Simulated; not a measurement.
# Hf2V4, PBE: a self-consistent calculation at fixed positions

Program: an electronic-structure code (development build), plane waves with its own PAW datasets. The cell is strained, with displaced atoms. It was generated, and needn't be a real material.

## Input

Lengths are in Å, energies in eV and positions fractional. Keys for the starting density, mixing and convergence are left out.

```yaml
crystal:
  lattice:
    - [-0.084772, 3.847571, 3.779689]
    - [3.717687, 0.023448, 3.671469]
    - [3.74741, 3.769074, -0.006275]
  atoms:
    - { symbol: Hf, position: [0.999559, 0.974824, 0.009565] }
    - { symbol: Hf, position: [0.241141, 0.242993, 0.269932] }
    - { symbol: V, position: [0.624101, 0.601647, 0.63788] }
    - { symbol: V, position: [0.141701, 0.614168, 0.617206] }
    - { symbol: V, position: [0.596147, 0.581638, 0.192431] }
    - { symbol: V, position: [0.655613, 0.121576, 0.619851] }
kpoints:
  mp_grid: { grid: [4, 4, 4], shift: [0.0, 0.5, 0.5] }
magnetization:
  spin_polarized: false
scf:
  occupations: { method: fermi_dirac, width: 0.0338 }
  lower_state_search: "off"
hamiltonian:
  pseudopotentials: { kind: paw }
  xc: pbe
basis:
  ecutwfc: 420
```

## Result

- Free energy: -43091.6442 eV per cell, -7181.9407 eV per atom (its zero depends on the PAW datasets)
- Energy extrapolated to zero smearing: -43091.6202 eV per cell
- Valence electrons: 104
- k-points at the start of the run: 32
- Spin: not polarised

Electrons near each atom are the smooth valence density's integral over a sphere (radii in Å: Hf 1.40, V 1.40). The spheres may overlap, only waves up to 11 Å⁻¹ are summed, and the values aren't ionic charges.

| Atom | Electrons |
|---|---|
| Hf 1 | 23.87 |
| Hf 2 | 23.91 |
| V 3 | 12.30 |
| V 4 | 12.31 |
| V 5 | 12.42 |
| V 6 | 12.36 |

Long-wave Fourier components of the smooth valence density, as its integral over the cell times exp(-iG·r), in electrons:

| h k l | d, Å | Re | Im |
|---|---|---|---|
| 1 0 0 | 4.454 | 7.13 | -7.34 |
| 0 0 1 | 4.332 | 0.05 | -9.97 |
| 1 1 1 | 4.322 | 5.65 | 9.82 |
| 0 1 0 | 4.285 | 4.03 | -6.83 |
| 1 0 1 | 3.795 | 0.62 | 0.08 |
| 0 1 1 | 3.773 | 2.72 | 3.52 |
| 1 1 0 | 3.726 | 7.62 | 2.14 |
| 2 1 1 | 2.695 | 31.5 | 1.38 |
| 1 -1 0 | 2.695 | 32.1 | -1.15 |
| 1 0 -1 | 2.692 | 33.0 | -0.36 |
| 1 1 2 | 2.657 | 32.1 | 0.91 |
| 0 1 -1 | 2.624 | 32.4 | 3.15 |
| 1 2 1 | 2.612 | 30.7 | 6.38 |
| 2 0 1 | 2.316 | 25.7 | 20.0 |

This state isn't known to be the ground state.
